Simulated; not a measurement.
# Mg2Gd2, PBE: a self-consistent calculation at fixed positions

Program: an electronic-structure code (development build), plane waves with its own PAW datasets. The cell matches entry 1522527 of the Crystallography Open Database, at 0.998 times its volume per atom.

## Input

Lengths are in Å, energies in eV and positions fractional. Keys for the starting density, mixing and convergence are left out.

```yaml
crystal:
  lattice:
    - [3.82123866, 3.82123866, 0.0]
    - [0.0, 3.82123866, 3.82123866]
    - [3.82123866, 0.0, 3.82123866]
  atoms:
    - { symbol: Mg, position: [0.25, 0.25, 0.25] }
    - { symbol: Mg, position: [0.75, 0.75, 0.75] }
    - { symbol: Gd, position: [0.0, 0.0, 0.0] }
    - { symbol: Gd, position: [0.5, 0.5, 0.5] }
kpoints:
  mp_grid: { grid: [4, 4, 4], shift: [0.0, 0.0, 0.0] }
magnetization:
  spin_polarized: true
scf:
  occupations: { method: fermi_dirac }
hamiltonian:
  pseudopotentials: { kind: paw }
  xc: pbe
basis:
  ecutwfc: 420
```

## Result

- Free energy: -22512.5388 eV per cell, -5628.1347 eV per atom (its zero depends on the PAW datasets)
- Energy extrapolated to zero smearing: -22512.4540 eV per cell
- Valence electrons: 56
- k-points at the start of the run: 36 (the crystal's symmetry wasn't imposed)
- Spin: collinear
- Total spin moment of the cell: about 15.1 μB

Electrons near each atom are the smooth valence density's integral over a sphere (radii in Å: Mg 1.40, Gd 1.40). The spheres may overlap, only waves up to 11 Å⁻¹ are summed, and the values aren't ionic charges. The spin moments are the program's own, from other spheres that don't overlap.

| Atom | Electrons | Spin moment, μB |
|---|---|---|
| Mg 1 | 8.95 | 0.04 |
| Mg 2 | 8.95 | 0.04 |
| Gd 3 | 15.70 | 7.16 |
| Gd 4 | 15.70 | 7.16 |

Long-wave Fourier components of the smooth valence density, as its integral over the cell times exp(-iG·r), in electrons:

| h k l | d, Å | Re | Im |
|---|---|---|---|
| 0 1 1 | 3.821 | 9.05 | 0.00 |
| 1 0 1 | 3.821 | 9.05 | 0.00 |
| 1 1 0 | 3.821 | 9.05 | 0.00 |
| 2 1 1 | 2.702 | 32.3 | 0.00 |
| 0 1 -1 | 2.702 | 32.3 | 0.00 |
| 1 0 -1 | 2.702 | 32.3 | 0.00 |
| 1 1 2 | 2.702 | 32.3 | 0.00 |
| 1 2 1 | 2.702 | 32.3 | 0.00 |
| 1 -1 0 | 2.702 | 32.3 | 0.00 |
| 0 0 2 | 2.206 | 3.05 | 0.00 |
| 0 2 0 | 2.206 | 3.05 | 0.00 |
| 2 0 0 | 2.206 | 3.05 | 0.00 |
| 2 2 2 | 2.206 | 3.05 | 0.00 |
| 0 2 2 | 1.911 | 23.5 | 0.00 |

This state isn't known to be the ground state.
